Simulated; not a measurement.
# Cs6Ti3, PBE: a self-consistent calculation at fixed positions

Program: an electronic-structure code (development build), plane waves with its own PAW datasets. The system is an isolated atom, molecule or cluster in a periodic box.

## Input

Lengths are in Å, energies in eV and positions fractional. Keys for the starting density, mixing and convergence are left out.

```yaml
crystal:
  lattice:
    - [16.012522, 0.0, 0.0]
    - [0.0, 16.012522, 0.0]
    - [0.0, 0.0, 16.012522]
  atoms:
    - { symbol: Cs, position: [0.5, 0.441826528, 0.240731534] }
    - { symbol: Ti, position: [0.5, 0.706444884, 0.377625284], spin: 0.27 }
    - { symbol: Cs, position: [0.5, 0.5, 0.5] }
    - { symbol: Cs, position: [0.5, 0.441826528, 0.759268466] }
    - { symbol: Cs, position: [0.299053995, 0.350309723, 0.583484446] }
    - { symbol: Cs, position: [0.5, 0.705026019, 0.665413281] }
    - { symbol: Ti, position: [0.299053995, 0.590097939, 0.612003977], spin: 0.27 }
    - { symbol: Cs, position: [0.700946005, 0.350309723, 0.583484446] }
    - { symbol: Ti, position: [0.700946005, 0.590097939, 0.612003977], spin: 0.27 }
kpoints:
  mp_grid: { grid: [1, 1, 1], shift: [0.0, 0.0, 0.0] }
magnetization:
  spin_polarized: true
scf:
  occupations: { method: fermi_dirac }
  lower_state_search: "off"
hamiltonian:
  pseudopotentials: { kind: paw }
  xc: pbe
basis:
  ecutwfc: 420
```

## Result

- Free energy: -41508.9189 eV per cell, -4612.1021 eV per atom (its zero depends on the PAW datasets)
- Valence electrons: 90
- Spin: collinear
- Total spin moment of the cell: about 9.6 μB

Electrons near each atom are the smooth valence density's integral over a sphere (radii in Å: Cs 1.40, Ti 1.40). The spheres may overlap, only waves up to 11 Å⁻¹ are summed, and the values aren't ionic charges. The spin moments are the program's own, from other spheres that don't overlap.

| Atom | Electrons | Spin moment, μB |
|---|---|---|
| Cs 1 | 6.65 | 0.02 |
| Ti 2 | 10.48 | 2.41 |
| Cs 3 | 6.69 | 0.10 |
| Cs 4 | 6.66 | 0.07 |
| Cs 5 | 6.67 | 0.05 |
| Cs 6 | 6.67 | 0.07 |
| Ti 7 | 10.52 | 2.46 |
| Cs 8 | 6.67 | 0.05 |
| Ti 9 | 10.52 | 2.46 |

Long-wave Fourier components of the smooth valence density, as its integral over the cell times exp(-iG·r), in electrons:

| h k l | d, Å | Re | Im |
|---|---|---|---|
| 0 0 1 | 16.012 | -53.3 | 22.9 |
| 0 1 0 | 16.012 | -60.1 | 12.6 |
| 1 0 0 | 16.012 | -58.3 | 0.00 |
| 0 1 1 | 11.323 | 33.6 | -27.9 |
| 0 1 -1 | 11.323 | 34.4 | 6.91 |
| 1 0 1 | 11.323 | 29.6 | -6.02 |
| 1 0 -1 | 11.323 | 29.6 | 6.02 |
| 1 1 0 | 11.323 | 37.6 | -12.8 |
| 1 -1 0 | 11.323 | 37.6 | 12.8 |
| 1 1 1 | 9.245 | -18.1 | 16.4 |
| 1 1 -1 | 9.245 | -16.4 | 6.29 |
| 1 -1 1 | 9.245 | -16.4 | -6.29 |
| 1 -1 -1 | 9.245 | -18.1 | -16.4 |
| 0 0 2 | 8.006 | 0.48 | -30.0 |

This state isn't known to be the ground state.
